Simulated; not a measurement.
# La2Al2O6, PBE: a self-consistent calculation at fixed positions

Program: an electronic-structure code (development build), plane waves with its own PAW datasets. The cell matches entry 1508503 of the Crystallography Open Database, at 1.010 times its volume per atom.

## Input

Lengths are in Å, energies in eV and positions fractional. Keys for the starting density, mixing and convergence are left out.

```yaml
crystal:
  lattice:
    - [2.701974, 1.559986, 4.411224]
    - [-2.701974, 1.559986, 4.411224]
    - [0.0, -3.119981, 4.411224]
  atoms:
    - { symbol: La, position: [0.25, 0.25, 0.25] }
    - { symbol: La, position: [0.75, 0.75, 0.75] }
    - { symbol: Al, position: [0.0, 0.0, 0.0] }
    - { symbol: Al, position: [0.5, 0.5, 0.5] }
    - { symbol: O, position: [0.7616, 0.7384, 0.25] }
    - { symbol: O, position: [0.25, 0.7616, 0.7384] }
    - { symbol: O, position: [0.7384, 0.25, 0.7616] }
    - { symbol: O, position: [0.2384, 0.2616, 0.75] }
    - { symbol: O, position: [0.75, 0.2384, 0.2616] }
    - { symbol: O, position: [0.2616, 0.75, 0.2384] }
kpoints:
  mp_grid: { grid: [4, 4, 4], shift: [0.0, 0.0, 0.0] }
magnetization:
  spin_polarized: false
scf:
  occupations: { method: fermi_dirac }
  lower_state_search: "off"
hamiltonian:
  pseudopotentials: { kind: paw }
  xc: pbe
basis:
  ecutwfc: 420
```

## Result

- Free energy: -16997.6644 eV per cell, -1699.7664 eV per atom (its zero depends on the PAW datasets)
- Energy extrapolated to zero smearing: -16997.6644 eV per cell
- Valence electrons: 64
- k-points at the start of the run: 13
- Spin: not polarised

Electrons near each atom are the smooth valence density's integral over a sphere (radii in Å: La 1.40, Al 1.40, O 0.95). The spheres may overlap, only waves up to 11 Å⁻¹ are summed, and the values aren't ionic charges.

| Atom | Electrons |
|---|---|
| La 1 | 8.15 |
| La 2 | 8.15 |
| Al 3 | 3.86 |
| Al 4 | 3.86 |
| O 5 | 5.79 |
| O 6 | 5.79 |
| O 7 | 5.79 |
| O 8 | 5.79 |
| O 9 | 5.79 |
| O 10 | 5.79 |

Long-wave Fourier components of the smooth valence density, as its integral over the cell times exp(-iG·r), in electrons:

| h k l | d, Å | Re | Im |
|---|---|---|---|
| 1 1 0 | 3.821 | 0.89 | 0.00 |
| 0 1 1 | 3.821 | 0.89 | 0.00 |
| 1 0 1 | 3.821 | 0.89 | 0.00 |
| 0 1 -1 | 2.702 | -1.35 | 0.00 |
| 1 0 -1 | 2.702 | -1.35 | 0.00 |
| 1 -1 0 | 2.702 | -1.35 | 0.00 |
| 1 2 1 | 2.701 | -1.26 | 0.00 |
| 1 1 2 | 2.701 | -1.26 | 0.00 |
| 2 1 1 | 2.701 | -1.26 | 0.00 |
| 0 1 2 | 2.304 | 2.14 | 0.00 |
| 0 2 1 | 2.304 | -2.14 | 0.00 |
| 1 2 0 | 2.304 | 2.14 | 0.00 |
| 2 0 1 | 2.304 | 2.14 | 0.00 |
| 2 1 0 | 2.304 | -2.14 | 0.00 |

This state isn't known to be the ground state.
